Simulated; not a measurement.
# Ni4Er2, PBE with spin-orbit coupling: a self-consistent calculation at fixed positions

Program: an electronic-structure code (development build), plane waves with its own PAW datasets. The cell is a known structure type with other elements put in, at an estimated volume. It was generated, and needn't be a real material.

## Input

Lengths are in Å, energies in eV and positions fractional. Keys for the starting density, mixing and convergence are left out.

```yaml
crystal:
  lattice:
    - [0.0, 3.593928, 3.593928]
    - [3.593928, 0.0, 3.593928]
    - [3.593928, 3.593928, 0.0]
  atoms:
    - { symbol: Ni, position: [0.625, 0.625, 0.625], spin: 2, spin_axis: [0.70711, 0.70711, 0.0] }
    - { symbol: Ni, position: [0.125, 0.625, 0.625], spin: 2, spin_axis: [0.70711, 0.70711, 0.0] }
    - { symbol: Ni, position: [0.625, 0.625, 0.125], spin: 2, spin_axis: [0.70711, 0.70711, 0.0] }
    - { symbol: Ni, position: [0.625, 0.125, 0.625], spin: 2, spin_axis: [0.70711, 0.70711, 0.0] }
    - { symbol: Er, position: [0.0, 0.0, 0.0], spin: 3, spin_axis: [0.70711, 0.70711, 0.0] }
    - { symbol: Er, position: [0.25, 0.25, 0.25], spin: 3, spin_axis: [0.70711, 0.70711, 0.0] }
kpoints:
  mp_grid: { grid: [4, 4, 4], shift: [0.0, 0.0, 0.0] }
magnetization:
  noncollinear: true
  spin_orbit: true
scf:
  occupations: { method: gaussian, width: 0.0522 }
hamiltonian:
  pseudopotentials: { kind: paw_fr }
  xc: pbe
basis:
  ecutwfc: 420
```

## Result

- Free energy: -47565.3684 eV per cell, -7927.5614 eV per atom (its zero depends on the PAW datasets)
- Energy extrapolated to zero smearing: -47565.3609 eV per cell
- Valence electrons: 116
- k-points at the start of the run: 18
- Spin: spinor wavefunctions
- Total spin moment of the cell: about (3.5, 3.5, 0.0) μB

Electrons near each atom are the smooth valence density's integral over a sphere (radii in Å: Ni 1.38, Er 1.40). The spheres may overlap, only waves up to 11 Å⁻¹ are summed, and the values aren't ionic charges. The spin moments are the program's own, under a smooth weight round each atom that overlaps its neighbours', so an atom can show some of a neighbour's spin and they needn't add up to the total.

| Atom | Electrons | Spin moment (x, y, z), μB |
|---|---|---|
| Ni 1 | 17.73 | 0.10, 0.10, 0.00 |
| Ni 2 | 17.73 | 0.10, 0.10, 0.00 |
| Ni 3 | 17.73 | 0.10, 0.10, 0.00 |
| Ni 4 | 17.73 | 0.10, 0.10, 0.00 |
| Er 5 | 20.05 | 1.56, 1.56, 0.00 |
| Er 6 | 20.05 | 1.56, 1.56, 0.00 |

Long-wave Fourier components of the smooth valence density, as its integral over the cell times exp(-iG·r), in electrons:

| h k l | d, Å | Re | Im |
|---|---|---|---|
| 0 0 1 | 4.150 | -4.63 | 4.63 |
| 0 1 0 | 4.150 | -4.63 | 4.63 |
| 1 0 0 | 4.150 | -4.63 | 4.63 |
| 1 1 1 | 4.150 | -4.63 | -4.63 |
| 0 1 -1 | 2.541 | 25.6 | 0.00 |
| 1 0 -1 | 2.541 | 25.6 | 0.00 |
| 1 1 2 | 2.541 | 25.6 | 0.00 |
| 1 2 1 | 2.541 | 25.6 | 0.00 |
| 1 -1 0 | 2.541 | 25.6 | 0.00 |
| 2 1 1 | 2.541 | 25.6 | 0.00 |
| 0 1 2 | 2.167 | 26.9 | 26.9 |
| 0 2 1 | 2.167 | 26.9 | 26.9 |
| 1 0 2 | 2.167 | 26.9 | 26.9 |
| 1 1 -1 | 2.167 | 26.9 | -26.9 |

This state isn't known to be the ground state. An open f shell has many self-consistent states, and a run often ends in a higher one.
